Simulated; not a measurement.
# LaPt3, PBE: a self-consistent calculation at fixed positions

Program: an electronic-structure code (development build), plane waves with its own PAW datasets. The cell is a known structure type with other elements put in, then strained and with its atoms displaced. It was generated, and needn't be a real material.

## Input

Lengths are in Å, energies in eV and positions fractional. Keys for the starting density, mixing and convergence are left out.

```yaml
crystal:
  lattice:
    - [4.254891, -0.04489, -0.004022]
    - [-0.04489, 4.213606, 0.004793]
    - [-0.004022, 0.004793, 4.256993]
  atoms:
    - { symbol: La, position: [0.036469, 0.984414, 0.045035] }
    - { symbol: Pt, position: [0.987669, 0.542958, 0.507391] }
    - { symbol: Pt, position: [0.445832, 0.001668, 0.566309] }
    - { symbol: Pt, position: [0.495187, 0.501219, 0.056719] }
kpoints:
  mp_grid: { grid: [4, 4, 4], shift: [0.5, 0.0, 0.0] }
magnetization:
  spin_polarized: false
scf:
  occupations: { method: fermi_dirac }
  lower_state_search: "off"
hamiltonian:
  pseudopotentials: { kind: paw }
  xc: pbe
basis:
  ecutwfc: 420
```

## Result

- Free energy: -43821.6714 eV per cell, -10955.4178 eV per atom (its zero depends on the PAW datasets)
- Energy extrapolated to zero smearing: -43821.6385 eV per cell
- Valence electrons: 65
- k-points at the start of the run: 32
- Spin: not polarised

Electrons near each atom are the smooth valence density's integral over a sphere (radii in Å: La 1.40, Pt 1.40). The spheres may overlap, only waves up to 11 Å⁻¹ are summed, and the values aren't ionic charges.

| Atom | Electrons |
|---|---|
| La 1 | 8.56 |
| Pt 2 | 16.98 |
| Pt 3 | 16.99 |
| Pt 4 | 16.94 |

Long-wave Fourier components of the smooth valence density, as its integral over the cell times exp(-iG·r), in electrons:

| h k l | d, Å | Re | Im |
|---|---|---|---|
| 0 0 1 | 4.257 | -7.36 | -0.38 |
| 1 0 0 | 4.254 | -6.82 | -5.48 |
| 0 1 0 | 4.213 | -6.95 | 4.29 |
| 1 -1 0 | 3.026 | -5.73 | -8.46 |
| 1 0 -1 | 3.012 | -8.97 | 2.27 |
| 1 0 1 | 3.006 | -6.81 | 0.30 |
| 0 1 1 | 2.998 | -5.75 | 4.26 |
| 0 1 -1 | 2.991 | -5.87 | -8.92 |
| 1 1 0 | 2.962 | -6.05 | -1.71 |
| 1 -1 -1 | 2.470 | 25.2 | 12.7 |
| 1 -1 1 | 2.463 | 27.5 | -2.21 |
| 1 1 1 | 2.432 | 27.4 | -6.62 |
| 1 1 -1 | 2.431 | 25.3 | 8.14 |
| 0 0 2 | 2.128 | 18.6 | -11.5 |

This state isn't known to be the ground state.
